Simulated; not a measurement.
# Pb2Ti2O6, PBE +U: a self-consistent calculation at fixed positions

Program: an electronic-structure code (development build), plane waves with its own PAW datasets. The cell matches entry 2107533 of the Crystallography Open Database, at 0.971 times its volume per atom.

## Input

Lengths are in Å, energies in eV and positions fractional. Keys for the starting density, mixing and convergence are left out.

```yaml
crystal:
  lattice:
    - [7.86278269, 0.0, 0.0]
    - [0.0, 3.93139134, 0.0]
    - [0.0, 0.0, 3.93139134]
  atoms:
    - { symbol: Pb, position: [0.0, 0.0, 0.0] }
    - { symbol: Pb, position: [0.5, 0.0, 0.0] }
    - { symbol: Ti, position: [0.25, 0.5, 0.5] }
    - { symbol: Ti, position: [0.75, 0.5, 0.5] }
    - { symbol: O, position: [0.0, 0.5, 0.5] }
    - { symbol: O, position: [0.5, 0.5, 0.5] }
    - { symbol: O, position: [0.25, 0.0, 0.5] }
    - { symbol: O, position: [0.75, 0.0, 0.5] }
    - { symbol: O, position: [0.25, 0.5, 0.0] }
    - { symbol: O, position: [0.75, 0.5, 0.0] }
kpoints:
  mp_grid: { grid: [3, 5, 5], shift: [0.0, 0.0, 0.0] }
magnetization:
  spin_polarized: true
scf:
  occupations: { method: fermi_dirac, width: 0.0195 }
hamiltonian:
  pseudopotentials: { kind: paw }
  xc: pbe
  hubbard:
    projectors: all-electron-ortho-atomic
    sites: [{ species: Ti, l: d, u: 2.11, j: 0.71 }]
basis:
  ecutwfc: 420
```

## Result

- Free energy: -32222.2030 eV per cell, -3222.2203 eV per atom (its zero depends on the PAW datasets)
- Energy extrapolated to zero smearing: -32222.2030 eV per cell
- Valence electrons: 88
- k-points at the start of the run: 12
- Spin: collinear, with every site's spin moment under 0.01 μB

Electrons near each atom are the smooth valence density's integral over a sphere (radii in Å: Pb 1.40, Ti 1.40, O 0.95). The spheres may overlap, only waves up to 11 Å⁻¹ are summed, and the values aren't ionic charges.

| Atom | Electrons |
|---|---|
| Pb 1 | 11.80 |
| Pb 2 | 11.80 |
| Ti 3 | 11.90 |
| Ti 4 | 11.90 |
| O 5 | 5.71 |
| O 6 | 5.71 |
| O 7 | 5.71 |
| O 8 | 5.71 |
| O 9 | 5.71 |
| O 10 | 5.71 |

Long-wave Fourier components of the smooth valence density, as its integral over the cell times exp(-iG·r), in electrons:

| h k l | d, Å | Re | Im |
|---|---|---|---|
| 2 0 0 | 3.931 | -8.67 | 0.00 |
| 0 0 1 | 3.931 | -8.67 | 0.00 |
| 0 1 0 | 3.931 | -8.67 | 0.00 |
| 2 0 1 | 2.780 | 18.6 | 0.00 |
| 2 0 -1 | 2.780 | 18.6 | 0.00 |
| 2 1 0 | 2.780 | 18.6 | 0.00 |
| 2 -1 0 | 2.780 | 18.6 | 0.00 |
| 0 1 1 | 2.780 | 18.6 | 0.00 |
| 0 1 -1 | 2.780 | 18.6 | 0.00 |
| 2 1 1 | 2.270 | 20.9 | 0.00 |
| 2 1 -1 | 2.270 | 20.9 | 0.00 |
| 2 -1 1 | 2.270 | 20.9 | 0.00 |
| 2 -1 -1 | 2.270 | 20.9 | 0.00 |
| 4 0 0 | 1.966 | 35.4 | 0.00 |

This state isn't known to be the ground state.
